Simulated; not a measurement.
# Br8Pt4, a composed functional: a self-consistent calculation at fixed positions

Program: an electronic-structure code (development build), plane waves with its own PAW datasets. The cell is a known structure type with other elements put in, at an estimated volume. It was generated, and needn't be a real material.

## Input

Lengths are in Å, energies in eV and positions fractional. Keys for the starting density, mixing and convergence are left out.

```yaml
crystal:
  lattice:
    - [7.455074, 0.0, 0.0]
    - [0.0, 4.984528, 0.0]
    - [0.0, 0.0, 9.182973]
  atoms:
    - { symbol: Br, position: [0.988, 0.25, 0.671] }
    - { symbol: Br, position: [0.512, 0.75, 0.171] }
    - { symbol: Br, position: [0.488, 0.25, 0.829] }
    - { symbol: Br, position: [0.012, 0.75, 0.329] }
    - { symbol: Pt, position: [0.248, 0.25, 0.094] }
    - { symbol: Pt, position: [0.252, 0.75, 0.594] }
    - { symbol: Pt, position: [0.748, 0.25, 0.406] }
    - { symbol: Pt, position: [0.752, 0.75, 0.906] }
    - { symbol: Br, position: [0.86, 0.25, 0.08] }
    - { symbol: Br, position: [0.64, 0.75, 0.58] }
    - { symbol: Br, position: [0.36, 0.25, 0.42] }
    - { symbol: Br, position: [0.14, 0.75, 0.92] }
kpoints:
  mp_grid: { grid: [3, 4, 2], shift: [0.5, 0.0, 0.0] }
magnetization:
  spin_polarized: false
scf:
  occupations: { method: fermi_dirac, width: 0.0951 }
  lower_state_search: "off"
hamiltonian:
  pseudopotentials: { kind: paw }
  xc: { exchange: { slater: 0.53, rpw86: 0.47 }, correlation: lda }
basis:
  ecutwfc: 420
```

## Result

- Free energy: -71979.3142 eV per cell, -5998.2762 eV per atom (its zero depends on the PAW datasets)
- Energy extrapolated to zero smearing: -71978.8832 eV per cell
- Valence electrons: 128
- k-points at the start of the run: 12
- Spin: not polarised

Electrons near each atom are the smooth valence density's integral over a sphere (radii in Å: Br 1.40, Pt 1.40). The spheres may overlap, only waves up to 11 Å⁻¹ are summed, and the values aren't ionic charges.

| Atom | Electrons |
|---|---|
| Br 1 | 5.85 |
| Br 2 | 5.85 |
| Br 3 | 5.85 |
| Br 4 | 5.85 |
| Pt 5 | 16.39 |
| Pt 6 | 16.39 |
| Pt 7 | 16.39 |
| Pt 8 | 16.39 |
| Br 9 | 5.84 |
| Br 10 | 5.84 |
| Br 11 | 5.84 |
| Br 12 | 5.84 |

Long-wave Fourier components of the smooth valence density, as its integral over the cell times exp(-iG·r), in electrons:

| h k l | d, Å | Re | Im |
|---|---|---|---|
| 1 0 1 | 5.788 | 2.36 | 0.00 |
| 1 0 -1 | 5.788 | 2.36 | 0.00 |
| 0 0 2 | 4.591 | 21.3 | 0.00 |
| 0 1 1 | 4.381 | -23.5 | 0.00 |
| 0 1 -1 | 4.381 | 23.5 | 0.00 |
| 1 0 2 | 3.909 | -36.9 | 0.00 |
| 1 0 -2 | 3.909 | 36.9 | 0.00 |
| 1 1 1 | 3.777 | -32.6 | 0.00 |
| 1 1 -1 | 3.777 | -32.6 | 0.00 |
| 1 -1 1 | 3.777 | 32.6 | 0.00 |
| 1 -1 -1 | 3.777 | 32.6 | 0.00 |
| 2 0 0 | 3.728 | -38.4 | 0.00 |
| 2 0 1 | 3.454 | 3.99 | 0.00 |
| 2 0 -1 | 3.454 | -3.99 | 0.00 |

This state isn't known to be the ground state.
